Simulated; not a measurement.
# Os2Si2Ce, a composed functional: a self-consistent calculation at fixed positions

Program: an electronic-structure code (development build), plane waves with its own PAW datasets. The cell is a known structure type with other elements put in, at an estimated volume. It was generated, and needn't be a real material.

## Input

Lengths are in Å, energies in eV and positions fractional. Keys for the starting density, mixing and convergence are left out.

```yaml
crystal:
  lattice:
    - [0.0, 4.169615, 0.0]
    - [4.169615, 0.0, 0.0]
    - [2.084807, 2.084807, -4.930476]
  atoms:
    - { symbol: Os, position: [0.75, 0.25, 0.5] }
    - { symbol: Os, position: [0.25, 0.75, 0.5] }
    - { symbol: Si, position: [0.375, 0.375, 0.25] }
    - { symbol: Si, position: [0.625, 0.625, 0.75] }
    - { symbol: Ce, position: [0.0, 0.0, 0.0] }
kpoints:
  mp_grid: { grid: [5, 5, 4], shift: [0.5, 0.5, 0.0] }
magnetization:
  spin_polarized: false
scf:
  occupations: { method: gaussian, width: 0.1095 }
  lower_state_search: standard
hamiltonian:
  pseudopotentials: { kind: paw }
  xc: { exchange: r2scan, correlation: pbesol }
basis:
  ecutwfc: 500
```

## Result

- Free energy: -30707.1901 eV per cell, -6141.4380 eV per atom (its zero depends on the PAW datasets)
- Energy extrapolated to zero smearing: -30707.1731 eV per cell
- Valence electrons: 52
- k-points at the start of the run: 33
- Spin: not polarised

Electrons near each atom are the smooth valence density's integral over a sphere (radii in Å: Os 1.40, Si 1.40, Ce 1.40). The spheres may overlap, only waves up to 11 Å⁻¹ are summed, and the values aren't ionic charges.

| Atom | Electrons |
|---|---|
| Os 1 | 15.12 |
| Os 2 | 15.12 |
| Si 3 | 4.07 |
| Si 4 | 4.07 |
| Ce 5 | 9.31 |

Long-wave Fourier components of the smooth valence density, as its integral over the cell times exp(-iG·r), in electrons:

| h k l | d, Å | Re | Im |
|---|---|---|---|
| 0 0 1 | 4.931 | -17.7 | 0.00 |
| 0 1 0 | 3.840 | 3.78 | 0.00 |
| 0 1 1 | 3.840 | 3.78 | 0.00 |
| 1 0 0 | 3.840 | 3.78 | 0.00 |
| 1 0 1 | 3.840 | 3.78 | 0.00 |
| 1 1 1 | 2.948 | -11.5 | 0.00 |
| 1 -1 0 | 2.948 | -11.5 | 0.00 |
| 0 1 2 | 2.581 | 4.24 | 0.00 |
| 0 1 -1 | 2.581 | 4.24 | 0.00 |
| 1 0 2 | 2.581 | 4.24 | 0.00 |
| 1 0 -1 | 2.581 | 4.24 | 0.00 |
| 1 1 0 | 2.530 | 18.0 | 0.00 |
| 1 -1 1 | 2.530 | 18.0 | 0.00 |
| 1 -1 -1 | 2.530 | 18.0 | 0.00 |

This state isn't known to be the ground state.
